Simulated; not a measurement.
# Li2S2Rb2, r2SCAN: a self-consistent calculation at fixed positions

Program: an electronic-structure code (development build), plane waves with its own PAW datasets. The cell is strained, with displaced atoms. It was generated, and needn't be a real material.

## Input

Lengths are in Å, energies in eV and positions fractional. Keys for the starting density, mixing and convergence are left out.

```yaml
crystal:
  lattice:
    - [4.346961, 0.062603, 0.076101]
    - [0.062603, 4.317606, -0.084516]
    - [0.1248, -0.138599, 7.245332]
  atoms:
    - { symbol: Li, position: [0.014795, 0.99756, 0.017831] }
    - { symbol: Li, position: [0.497944, 0.525556, 0.985927] }
    - { symbol: S, position: [0.983217, 0.49571, 0.187108] }
    - { symbol: S, position: [0.561027, 0.984089, 0.811509] }
    - { symbol: Rb, position: [0.997638, 0.519844, 0.64377] }
    - { symbol: Rb, position: [0.472282, 0.941204, 0.347021] }
kpoints:
  mp_grid: { grid: [4, 4, 3], shift: [0.5, 0.0, 0.5] }
magnetization:
  spin_polarized: false
scf:
  occupations: { method: gaussian, width: 0.0125 }
  lower_state_search: "off"
hamiltonian:
  pseudopotentials: { kind: paw }
  xc: r2scan
basis:
  ecutwfc: 500
```

## Result

- Free energy: -8785.8048 eV per cell, -1464.3008 eV per atom (its zero depends on the PAW datasets)
- Energy extrapolated to zero smearing: -8785.8048 eV per cell
- Valence electrons: 36
- k-points at the start of the run: 24
- Spin: not polarised

Electrons near each atom are the smooth valence density's integral over a sphere (radii in Å: Li 1.40, S 1.32, Rb 1.40). The spheres may overlap, only waves up to 11 Å⁻¹ are summed, and the values aren't ionic charges.

| Atom | Electrons |
|---|---|
| Li 1 | 2.77 |
| Li 2 | 2.76 |
| S 3 | 5.37 |
| S 4 | 5.37 |
| Rb 5 | 7.52 |
| Rb 6 | 7.51 |

Long-wave Fourier components of the smooth valence density, as the integral over the cell of the density times exp(-iG·r), in electrons:

| h k l | d, Å | Re | Im |
|---|---|---|---|
| 0 0 1 | 7.238 | 0.38 | -0.29 |
| 1 0 0 | 4.344 | 0.38 | 0.90 |
| 0 1 0 | 4.314 | -0.35 | 3.57 |
| 1 0 1 | 3.784 | -1.97 | 2.28 |
| 0 1 -1 | 3.772 | -0.16 | 0.56 |
| 1 0 -1 | 3.667 | 1.55 | -0.38 |
| 0 1 1 | 3.643 | 0.96 | -2.65 |
| 0 0 2 | 3.619 | -4.18 | -0.31 |
| 1 1 0 | 3.108 | -10.0 | -1.76 |
| 1 -1 0 | 3.016 | -9.78 | 1.43 |
| 1 1 -1 | 2.859 | 9.03 | 0.91 |
| 1 1 1 | 2.852 | 3.25 | 0.34 |
| 1 -1 1 | 2.837 | 6.17 | 0.68 |
| 1 0 2 | 2.830 | 0.49 | -12.0 |

This state isn't known to be the ground state.
